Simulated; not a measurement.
# RhF3, PBE +U: a self-consistent calculation at fixed positions

Program: an electronic-structure code (development build), plane waves with its own PAW datasets. The cell is a known structure type with other elements put in, at an estimated volume. It was generated, and needn't be a real material.

## Input

Lengths are in Å, energies in eV and positions fractional. Keys for the starting density, mixing and convergence are left out.

```yaml
crystal:
  lattice:
    - [3.87018538, 0.0, 0.0]
    - [0.0, 3.87018538, 0.0]
    - [0.0, 0.0, 3.87018538]
  atoms:
    - { symbol: Rh, position: [0.0, 0.0, 0.0], spin: 1.0 }
    - { symbol: F, position: [0.5, 0.0, 0.0] }
    - { symbol: F, position: [0.0, 0.5, 0.0] }
    - { symbol: F, position: [0.0, 0.0, 0.5] }
kpoints:
  mp_grid: { grid: [5, 5, 5], shift: [0.0, 0.0, 0.0] }
magnetization:
  spin_polarized: true
scf:
  occupations: { method: fermi_dirac, width: 0.0471 }
hamiltonian:
  pseudopotentials: { kind: paw }
  xc: pbe
  hubbard:
    sites: [{ species: Rh, l: d, u_eff: 1.11 }]
    projectors: all-electron-ortho-atomic
basis:
  ecutwfc: 420
```

## Result

- Free energy: -8824.2318 eV per cell, -2206.0580 eV per atom (its zero depends on the PAW datasets)
- Energy extrapolated to zero smearing: -8824.2219 eV per cell
- Valence electrons: 38
- k-points at the start of the run: 10
- Spin: collinear
- Total spin moment of the cell: about 0.2 μB

Electrons near each atom are the smooth valence density's integral over a sphere (radii in Å: Rh 1.40, F 0.96). The spheres may overlap, only waves up to 11 Å⁻¹ are summed, and the values aren't ionic charges. The spin moments are the program's own, from other spheres that don't overlap.

| Atom | Electrons | Spin moment, μB |
|---|---|---|
| Rh 1 | 16.84 | 0.11 |
| F 2 | 6.77 | 0.02 |
| F 3 | 6.77 | 0.02 |
| F 4 | 6.77 | 0.02 |

Eigenvalues of the Hubbard occupation matrices (spin up; spin down):

- Rh 1 4d: 0.35 0.35 0.99 0.99 0.99; 0.34 0.34 0.95 0.95 0.95

Long-wave Fourier components of the smooth valence density, as the integral over the cell of the density times exp(-iG·r), in electrons:

| h k l | d, Å | Re | Im |
|---|---|---|---|
| 0 0 1 | 3.870 | 18.4 | 0.00 |
| 0 1 0 | 3.870 | 18.4 | 0.00 |
| 1 0 0 | 3.870 | 18.4 | 0.00 |
| 0 1 1 | 2.737 | 4.52 | 0.00 |
| 0 1 -1 | 2.737 | 4.52 | 0.00 |
| 1 0 1 | 2.737 | 4.52 | 0.00 |
| 1 0 -1 | 2.737 | 4.52 | 0.00 |
| 1 1 0 | 2.737 | 4.52 | 0.00 |
| 1 -1 0 | 2.737 | 4.52 | 0.00 |
| 1 1 1 | 2.235 | -5.42 | 0.00 |
| 1 1 -1 | 2.235 | -5.42 | 0.00 |
| 1 -1 1 | 2.235 | -5.42 | 0.00 |
| 1 -1 -1 | 2.235 | -5.42 | 0.00 |
| 0 0 2 | 1.935 | 17.8 | 0.00 |

This state isn't known to be the ground state.
